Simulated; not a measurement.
# MnRh2Sn, a composed functional +U: a self-consistent calculation at fixed positions

Program: an electronic-structure code (development build), plane waves with its own PAW datasets. The cell is strained, with displaced atoms. It was generated, and needn't be a real material.

## Input

Lengths are in Å, energies in eV and positions fractional. Keys for the starting density, mixing and convergence are left out.

```yaml
crystal:
  lattice:
    - [0.028539, 3.06136, 3.116031]
    - [2.949846, 0.031163, 3.113407]
    - [2.991933, 3.100823, -0.010924]
  atoms:
    - { symbol: Mn, position: [0.021866, 0.961136, 0.056198] }
    - { symbol: Rh, position: [0.235857, 0.223997, 0.207357] }
    - { symbol: Rh, position: [0.752031, 0.702067, 0.825205] }
    - { symbol: Sn, position: [0.548618, 0.530151, 0.432879] }
kpoints:
  mp_grid: { grid: [5, 5, 5], shift: [0.0, 0.5, 0.5] }
magnetization:
  spin_polarized: false
scf:
  occupations: { method: fermi_dirac }
  lower_state_search: "off"
hamiltonian:
  pseudopotentials: { kind: paw }
  xc: { exchange: r2scan, correlation: pbe }
  hubbard:
    projectors: all-electron-ortho-atomic
    sites: [{ species: Mn, l: d, u_eff: 4.02 }]
basis:
  ecutwfc: 500
```

## Result

- Free energy: -22765.0799 eV per cell, -5691.2700 eV per atom (its zero depends on the PAW datasets)
- Energy extrapolated to zero smearing: -22765.0411 eV per cell
- Valence electrons: 63
- k-points at the start of the run: 63
- Spin: not polarised

Electrons near each atom are the smooth valence density's integral over a sphere (radii in Å: Mn 1.40, Rh 1.40, Sn 1.40). The spheres may overlap, only waves up to 11 Å⁻¹ are summed, and the values aren't ionic charges.

| Atom | Electrons |
|---|---|
| Mn 1 | 14.86 |
| Rh 2 | 16.83 |
| Rh 3 | 16.87 |
| Sn 4 | 13.07 |

Eigenvalues of the Hubbard occupation matrices (for one spin):

- Mn 1 3d: 0.09 0.14 0.84 0.87 0.96

Long-wave Fourier components of the smooth valence density, as its integral over the cell times exp(-iG·r), in electrons:

| h k l | d, Å | Re | Im |
|---|---|---|---|
| 0 0 1 | 3.553 | 11.1 | -8.68 |
| 1 1 1 | 3.536 | -6.48 | -3.54 |
| 1 0 0 | 3.490 | 3.71 | 1.27 |
| 0 1 0 | 3.486 | 0.37 | 4.09 |
| 1 1 0 | 3.120 | -3.38 | -8.90 |
| 1 0 1 | 3.065 | -2.43 | -2.72 |
| 0 1 1 | 2.956 | -2.06 | -1.89 |
| 0 1 -1 | 2.189 | 24.6 | 5.88 |
| 2 1 1 | 2.184 | 26.8 | -2.38 |
| 1 1 2 | 2.153 | 23.1 | -1.83 |
| 1 0 -1 | 2.151 | 26.2 | -0.01 |
| 1 2 1 | 2.141 | 26.7 | 4.04 |
| 1 -1 0 | 2.103 | 26.9 | -6.32 |
| 1 1 -1 | 1.877 | -0.77 | 5.27 |

A later search on this cell and these settings reached a state 37 meV per atom lower, so the state above isn't the ground state.
